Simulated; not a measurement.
# CsErS2Ca2H2Ba2, a composed functional: a self-consistent calculation at fixed positions

Program: an electronic-structure code (development build), plane waves with its own PAW datasets. The cell is a stack of two films. It was generated, and needn't be a real material.

## Input

Lengths are in Å, energies in eV and positions fractional. Keys for the starting density, mixing and convergence are left out.

```yaml
crystal:
  lattice:
    - [8.043856, -0.055481, 0.024313]
    - [-0.027396, 3.93038, 0.060008]
    - [0.023189, 0.115908, 7.753745]
  atoms:
    - { symbol: Cs, position: [0.564793, 0.222983, 0.303574] }
    - { symbol: Er, position: [0.056993, 0.734721, 0.322008] }
    - { symbol: S, position: [0.360982, 0.729511, 0.111443] }
    - { symbol: S, position: [0.9254, 0.266966, 0.111942] }
    - { symbol: Ca, position: [0.746747, 0.53547, 0.871577] }
    - { symbol: Ca, position: [0.456472, 0.021384, 0.629169] }
    - { symbol: H, position: [0.597634, 0.485943, 0.609961] }
    - { symbol: H, position: [0.581084, 0.029133, 0.870757] }
    - { symbol: Ba, position: [0.264582, 0.516815, 0.877106] }
    - { symbol: Ba, position: [0.922826, 0.017982, 0.623762] }
kpoints:
  mp_grid: { grid: [3, 5, 3], shift: [0.5, 0.0, 0.0] }
magnetization:
  spin_polarized: false
scf:
  occupations: { method: fermi_dirac }
  lower_state_search: "off"
hamiltonian:
  pseudopotentials: { kind: paw }
  xc: { exchange: { pbe: 0.35, slater: 0.65 }, correlation: pbesol }
basis:
  ecutwfc: 420
```

## Result

- Free energy: -34383.8523 eV per cell, -3438.3852 eV per atom (its zero depends on the PAW datasets)
- Energy extrapolated to zero smearing: -34383.5007 eV per cell
- Valence electrons: 85
- k-points at the start of the run: 23
- Spin: not polarised

Electrons near each atom are the smooth valence density's integral over a sphere (radii in Å: Cs 1.40, Er 1.40, S 1.32, Ca 1.40, H 0.66, Ba 1.40). The spheres may overlap, only waves up to 11 Å⁻¹ are summed, and the values aren't ionic charges.

| Atom | Electrons |
|---|---|
| Cs 1 | 6.78 |
| Er 2 | 20.08 |
| S 3 | 5.71 |
| S 4 | 5.30 |
| Ca 5 | 8.62 |
| Ca 6 | 8.67 |
| H 7 | 0.61 |
| H 8 | 0.61 |
| Ba 9 | 7.84 |
| Ba 10 | 7.54 |

Long-wave Fourier components of the smooth valence density, as its integral over the cell times exp(-iG·r), in electrons:

| h k l | d, Å | Re | Im |
|---|---|---|---|
| 1 0 0 | 8.043 | 9.81 | -2.85 |
| 0 0 1 | 7.751 | -3.21 | -6.42 |
| 1 0 1 | 5.599 | -11.6 | -13.7 |
| 1 0 -1 | 5.564 | 2.32 | 14.9 |
| 2 0 0 | 4.022 | 15.1 | -0.51 |
| 0 1 0 | 3.929 | -1.85 | 12.5 |
| 0 0 2 | 3.876 | -12.8 | 8.48 |
| 2 0 1 | 3.579 | -30.8 | -10.0 |
| 2 0 -1 | 3.561 | -5.72 | 21.9 |
| 1 -1 0 | 3.550 | -14.3 | -14.4 |
| 0 1 1 | 3.548 | -3.49 | -2.13 |
| 1 1 0 | 3.511 | 6.52 | 13.3 |
| 1 0 2 | 3.500 | -5.14 | 12.0 |
| 1 0 -2 | 3.483 | -6.73 | -8.60 |

This state isn't known to be the ground state.
